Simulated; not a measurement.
# C8Sc6Ir2, r2SCAN: a self-consistent calculation at fixed positions

Program: an electronic-structure code (development build), plane waves with its own PAW datasets. The cell is strained, with displaced atoms. It was generated, and needn't be a real material.

## Input

Lengths are in Å, energies in eV and positions fractional. Keys for the starting density, mixing and convergence are left out.

```yaml
crystal:
  lattice:
    - [5.685567, -0.045661, -0.028168]
    - [2.892692, -6.243063, -0.009399]
    - [1.532159, -0.007953, -5.558353]
  atoms:
    - { symbol: C, position: [0.294272, 0.258585, 0.917104] }
    - { symbol: C, position: [0.453872, 0.259202, 0.075517] }
    - { symbol: C, position: [0.706877, 0.740538, 0.083188] }
    - { symbol: C, position: [0.547782, 0.742952, 0.911086] }
    - { symbol: C, position: [0.04829, 0.743077, 0.418366] }
    - { symbol: C, position: [0.205653, 0.74264, 0.583596] }
    - { symbol: C, position: [0.950411, 0.253337, 0.577226] }
    - { symbol: C, position: [0.781201, 0.257644, 0.419998] }
    - { symbol: Sc, position: [0.189456, 0.622776, 0.000927] }
    - { symbol: Sc, position: [0.809906, 0.37964, 0.000274] }
    - { symbol: Sc, position: [0.306503, 0.390368, 0.50319] }
    - { symbol: Sc, position: [0.69619, 0.611895, 0.498822] }
    - { symbol: Sc, position: [0.760915, 0.996189, 0.758521] }
    - { symbol: Sc, position: [0.237938, 0.996336, 0.239238] }
    - { symbol: Ir, position: [0.27354, 0.99653, 0.72553] }
    - { symbol: Ir, position: [0.725424, 0.997281, 0.270396] }
kpoints:
  mp_grid: { grid: [4, 3, 3], shift: [0.5, 0.5, 0.0] }
magnetization:
  spin_polarized: false
scf:
  occupations: { method: fermi_dirac }
  lower_state_search: "off"
hamiltonian:
  pseudopotentials: { kind: paw }
  xc: r2scan
basis:
  ecutwfc: 500
```

## Result

- Free energy: -38763.9718 eV per cell, -2422.7482 eV per atom (its zero depends on the PAW datasets)
- Energy extrapolated to zero smearing: -38763.9144 eV per cell
- Valence electrons: 132
- k-points at the start of the run: 18
- Spin: not polarised

Electrons near each atom are the smooth valence density's integral over a sphere (radii in Å: C 1.06, Sc 1.40, Ir 1.40). The spheres may overlap, only waves up to 11 Å⁻¹ are summed, and the values aren't ionic charges.

| Atom | Electrons |
|---|---|
| C 1 | 4.06 |
| C 2 | 4.07 |
| C 3 | 4.01 |
| C 4 | 4.03 |
| C 5 | 4.08 |
| C 6 | 4.08 |
| C 7 | 4.04 |
| C 8 | 4.05 |
| Sc 9 | 9.71 |
| Sc 10 | 9.68 |
| Sc 11 | 9.74 |
| Sc 12 | 9.75 |
| Sc 13 | 9.79 |
| Sc 14 | 9.76 |
| Ir 15 | 16.20 |
| Ir 16 | 16.20 |

Long-wave Fourier components of the smooth valence density, as its integral over the cell times exp(-iG·r), in electrons:

| h k l | d, Å | Re | Im |
|---|---|---|---|
| 0 1 0 | 6.220 | 19.2 | 1.24 |
| 0 0 1 | 5.551 | -3.05 | 0.24 |
| 1 1 0 | 5.039 | -1.98 | 0.32 |
| 1 0 0 | 4.981 | -2.67 | 0.19 |
| 1 1 1 | 4.300 | 12.4 | 0.13 |
| 1 0 1 | 4.267 | 12.8 | -0.13 |
| 0 1 -1 | 4.145 | -2.07 | -0.07 |
| 0 1 1 | 4.138 | -1.97 | -0.12 |
| 1 1 -1 | 3.341 | -11.4 | 0.03 |
| 1 2 0 | 3.331 | -2.53 | -0.49 |
| 1 0 -1 | 3.322 | -11.9 | 0.19 |
| 1 -1 0 | 3.280 | -2.92 | -0.34 |
| 0 2 0 | 3.110 | 17.2 | 1.31 |
| 1 2 1 | 3.087 | -7.50 | 1.19 |

This state isn't known to be the ground state.
